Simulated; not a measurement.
# Li4Co2Sn2S8, PBE +U: a self-consistent calculation at fixed positions

Program: an electronic-structure code (development build), plane waves with its own PAW datasets. The cell is a slab in vacuum. It was generated, and needn't be a real material.

## Input

Lengths are in Å, energies in eV and positions fractional. Keys for the starting density, mixing and convergence are left out.

```yaml
crystal:
  lattice:
    - [6.518054, 0.0, 0.0]
    - [0.082317, 8.044331, 0.0]
    - [0.0, 0.0, 21.08424092]
  atoms:
    - { symbol: Li, position: [0.118321, 0.426349, 0.41190854] }
    - { symbol: Li, position: [0.767927, 0.936958, 0.55849572] }
    - { symbol: Li, position: [0.622048, 0.198925, 0.41343731] }
    - { symbol: Li, position: [0.293213, 0.732039, 0.55930934] }
    - { symbol: Co, position: [0.256404, 0.201216, 0.55606281], spin: 3.0 }
    - { symbol: Co, position: [0.645259, 0.721247, 0.41172652], spin: 3.0 }
    - { symbol: Sn, position: [0.122689, 0.934581, 0.4031447] }
    - { symbol: Sn, position: [0.762921, 0.448184, 0.55941677] }
    - { symbol: S, position: [0.317277, 0.20025, 0.4468157] }
    - { symbol: S, position: [0.584575, 0.701011, 0.5968553] }
    - { symbol: S, position: [0.11649, 0.93326, 0.59446914] }
    - { symbol: S, position: [0.792255, 0.470363, 0.44789986] }
    - { symbol: S, position: [0.816235, 0.939481, 0.44969321] }
    - { symbol: S, position: [0.073905, 0.444644, 0.59237043] }
    - { symbol: S, position: [0.296604, 0.684192, 0.44469909] }
    - { symbol: S, position: [0.593264, 0.204502, 0.58749268] }
kpoints:
  mp_grid: { grid: [3, 3, 1], shift: [0.5, 0.5, 0.0] }
magnetization:
  spin_polarized: true
scf:
  occupations: { method: fermi_dirac }
hamiltonian:
  pseudopotentials: { kind: paw }
  xc: pbe
  hubbard:
    sites: [{ species: Co, l: d, u_eff: 5.01 }]
    projectors: all-electron-ortho-atomic
efield:
  axis: 3
  dipole_correction: true
  amplitude: -0.212
basis:
  ecutwfc: 420
```

## Result

- Free energy: -30337.9960 eV per cell, -1896.1247 eV per atom (its zero depends on the PAW datasets)
- Energy extrapolated to zero smearing: -30337.8825 eV per cell
- Valence electrons: 122
- k-points at the start of the run: 5
- Spin: collinear
- Total spin moment of the cell: about 4.4 μB

Electrons near each atom are the smooth valence density's integral over a sphere (radii in Å: Li 1.40, Co 1.39, Sn 1.40, S 1.32). The spheres may overlap, only waves up to 11 Å⁻¹ are summed, and the values aren't ionic charges. The spin moments are the program's own, from other spheres that don't overlap.

| Atom | Electrons | Spin moment, μB |
|---|---|---|
| Li 1 | 2.86 | 0.00 |
| Li 2 | 2.94 | -0.01 |
| Li 3 | 2.90 | 0.00 |
| Li 4 | 3.41 | -0.01 |
| Co 5 | 16.21 | 2.48 |
| Co 6 | 16.14 | 2.48 |
| Sn 7 | 12.35 | -0.04 |
| Sn 8 | 12.65 | 0.00 |
| S 9 | 5.38 | -0.04 |
| S 10 | 5.29 | -0.05 |
| S 11 | 5.16 | -0.31 |
| S 12 | 5.46 | 0.05 |
| S 13 | 5.56 | -0.02 |
| S 14 | 5.49 | -0.03 |
| S 15 | 5.33 | -0.04 |
| S 16 | 5.38 | -0.04 |

Long-wave Fourier components of the smooth valence density, as its integral over the cell times exp(-iG·r), in electrons:

| h k l | d, Å | Re | Im |
|---|---|---|---|
| 0 0 1 | 21.084 | -107 | -1.24 |
| 0 0 2 | 10.542 | 67.5 | 1.64 |
| 0 1 0 | 8.044 | 1.18 | 2.68 |
| 0 1 1 | 7.516 | 14.1 | -6.58 |
| 0 1 -1 | 7.516 | -14.6 | 5.43 |
| 0 0 3 | 7.028 | -18.3 | -0.46 |
| 1 0 0 | 6.518 | -1.35 | 0.04 |
| 0 1 2 | 6.395 | -26.8 | 4.88 |
| 0 1 -2 | 6.395 | 22.9 | -14.1 |
| 1 0 1 | 6.227 | 4.12 | 0.02 |
| 1 0 -1 | 6.227 | -1.14 | -0.05 |
| 1 0 2 | 5.544 | -6.88 | -0.70 |
| 1 0 -2 | 5.544 | 3.54 | 0.29 |
| 0 1 3 | 5.293 | 32.9 | 0.81 |

This state isn't known to be the ground state.
